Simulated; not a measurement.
# Sm2Si2O7, r2SCAN: a self-consistent calculation at fixed positions

Program: an electronic-structure code (development build), plane waves with its own PAW datasets. The cell is a known structure type with other elements put in, at an estimated volume. It was generated, and needn't be a real material.

## Input

Lengths are in Å, energies in eV and positions fractional. Keys for the starting density, mixing and convergence are left out.

```yaml
crystal:
  lattice:
    - [3.448994, 4.503692, 0.0]
    - [3.448994, -4.503692, 0.0]
    - [0.969127, 0.0, -4.647042]
  atoms:
    - { symbol: Sm, position: [0.69345, 0.30655, 0.5] }
    - { symbol: Sm, position: [0.30655, 0.69345, 0.5] }
    - { symbol: Si, position: [0.2186, 0.2186, 0.087] }
    - { symbol: Si, position: [0.7814, 0.7814, 0.913] }
    - { symbol: O, position: [0.3804, 0.3804, 0.787] }
    - { symbol: O, position: [0.6196, 0.6196, 0.213] }
    - { symbol: O, position: [0.0, 0.0, 0.0] }
    - { symbol: O, position: [0.3862, 0.0852, 0.2787] }
    - { symbol: O, position: [0.9148, 0.6138, 0.7213] }
    - { symbol: O, position: [0.6138, 0.9148, 0.7213] }
    - { symbol: O, position: [0.0852, 0.3862, 0.2787] }
kpoints:
  mp_grid: { grid: [4, 4, 4], shift: [0.5, 0.5, 0.5] }
magnetization:
  spin_polarized: false
scf:
  occupations: { method: fermi_dirac }
  lower_state_search: standard
hamiltonian:
  pseudopotentials: { kind: paw }
  xc: r2scan
basis:
  ecutwfc: 500
```

## Result

- Free energy: -21782.5967 eV per cell, -1980.2361 eV per atom (its zero depends on the PAW datasets)
- Energy extrapolated to zero smearing: -21782.3366 eV per cell
- Valence electrons: 82
- k-points at the start of the run: 20
- Spin: not polarised

Electrons near each atom are the smooth valence density's integral over a sphere (radii in Å: Sm 1.40, Si 1.40, O 0.95). The spheres may overlap, only waves up to 11 Å⁻¹ are summed, and the values aren't ionic charges.

| Atom | Electrons |
|---|---|
| Sm 1 | 13.82 |
| Sm 2 | 13.82 |
| Si 3 | 6.99 |
| Si 4 | 6.99 |
| O 5 | 5.92 |
| O 6 | 5.92 |
| O 7 | 5.99 |
| O 8 | 5.89 |
| O 9 | 5.89 |
| O 10 | 5.89 |
| O 11 | 5.89 |

Long-wave Fourier components of the smooth valence density, as the integral over the cell of the density times exp(-iG·r), in electrons:

| h k l | d, Å | Re | Im |
|---|---|---|---|
| 0 1 0 | 5.403 | -9.29 | 0.00 |
| 1 0 0 | 5.403 | -9.29 | 0.00 |
| 0 0 1 | 4.647 | -16.1 | 0.00 |
| 1 -1 0 | 4.504 | -4.17 | 0.00 |
| 0 1 1 | 3.848 | 4.50 | 0.00 |
| 1 0 1 | 3.848 | 4.50 | 0.00 |
| 1 1 0 | 3.376 | 3.11 | 0.00 |
| 0 1 -1 | 3.269 | 15.6 | 0.00 |
| 1 0 -1 | 3.269 | 15.6 | 0.00 |
| 1 -1 1 | 3.234 | 23.9 | 0.00 |
| 1 -1 -1 | 3.234 | 23.9 | 0.00 |
| 1 1 1 | 3.043 | -23.6 | 0.00 |
| 1 -2 0 | 2.744 | 10.6 | 0.00 |
| 2 -1 0 | 2.744 | 10.6 | 0.00 |

This state isn't known to be the ground state. Spin polarisation was switched off, and a magnetic state may lie much lower.
